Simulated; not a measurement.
# Os2Sb4, r2SCAN: a self-consistent calculation at fixed positions

Program: an electronic-structure code (development build), plane waves with its own PAW datasets. The cell is strained, with displaced atoms. It was generated, and needn't be a real material.

## Input

Lengths are in Å, energies in eV and positions fractional. Keys for the starting density, mixing and convergence are left out.

```yaml
crystal:
  lattice:
    - [6.011191, -0.091066, 0.158706]
    - [-0.102691, 6.655458, 0.103071]
    - [0.085643, 0.049324, 3.230452]
  atoms:
    - { symbol: Os, position: [0.966006, 0.999836, 0.037125] }
    - { symbol: Os, position: [0.509235, 0.511494, 0.51801] }
    - { symbol: Sb, position: [0.160899, 0.362865, 0.039727] }
    - { symbol: Sb, position: [0.813677, 0.629292, 0.975939] }
    - { symbol: Sb, position: [0.704179, 0.128675, 0.47861] }
    - { symbol: Sb, position: [0.333416, 0.869225, 0.504278] }
kpoints:
  mp_grid: { grid: [3, 3, 6], shift: [0.5, 0.5, 0.0] }
magnetization:
  spin_polarized: false
scf:
  occupations: { method: fermi_dirac }
  lower_state_search: "off"
hamiltonian:
  pseudopotentials: { kind: paw }
  xc: r2scan
basis:
  ecutwfc: 500
```

## Result

- Free energy: -48790.3023 eV per cell, -8131.7171 eV per atom (its zero depends on the PAW datasets)
- Energy extrapolated to zero smearing: -48790.2941 eV per cell
- Valence electrons: 92
- k-points at the start of the run: 28
- Spin: not polarised

Electrons near each atom are the smooth valence density's integral over a sphere (radii in Å: Os 1.40, Sb 1.40). The spheres may overlap, only waves up to 11 Å⁻¹ are summed, and the values aren't ionic charges.

| Atom | Electrons |
|---|---|
| Os 1 | 15.19 |
| Os 2 | 14.96 |
| Sb 3 | 13.20 |
| Sb 4 | 13.41 |
| Sb 5 | 13.56 |
| Sb 6 | 13.18 |

Long-wave Fourier components of the smooth valence density, as its integral over the cell times exp(-iG·r), in electrons:

| h k l | d, Å | Re | Im |
|---|---|---|---|
| 0 1 0 | 6.651 | 0.47 | 0.73 |
| 1 0 0 | 6.003 | 1.43 | 5.91 |
| 1 -1 0 | 4.528 | 11.1 | 5.95 |
| 1 1 0 | 4.387 | 11.1 | -2.26 |
| 0 2 0 | 3.325 | 16.8 | -1.67 |
| 0 0 1 | 3.226 | -0.49 | -3.10 |
| 2 0 0 | 3.001 | -4.58 | 3.98 |
| 1 -2 0 | 2.949 | -31.7 | 2.71 |
| 0 1 1 | 2.940 | -9.39 | -4.22 |
| 1 0 1 | 2.907 | 30.6 | -2.08 |
| 1 2 0 | 2.870 | 30.0 | 3.79 |
| 0 1 -1 | 2.867 | -2.15 | 2.25 |
| 1 0 -1 | 2.780 | 31.7 | 4.62 |
| 2 -1 0 | 2.769 | 16.4 | 5.92 |

This state isn't known to be the ground state.
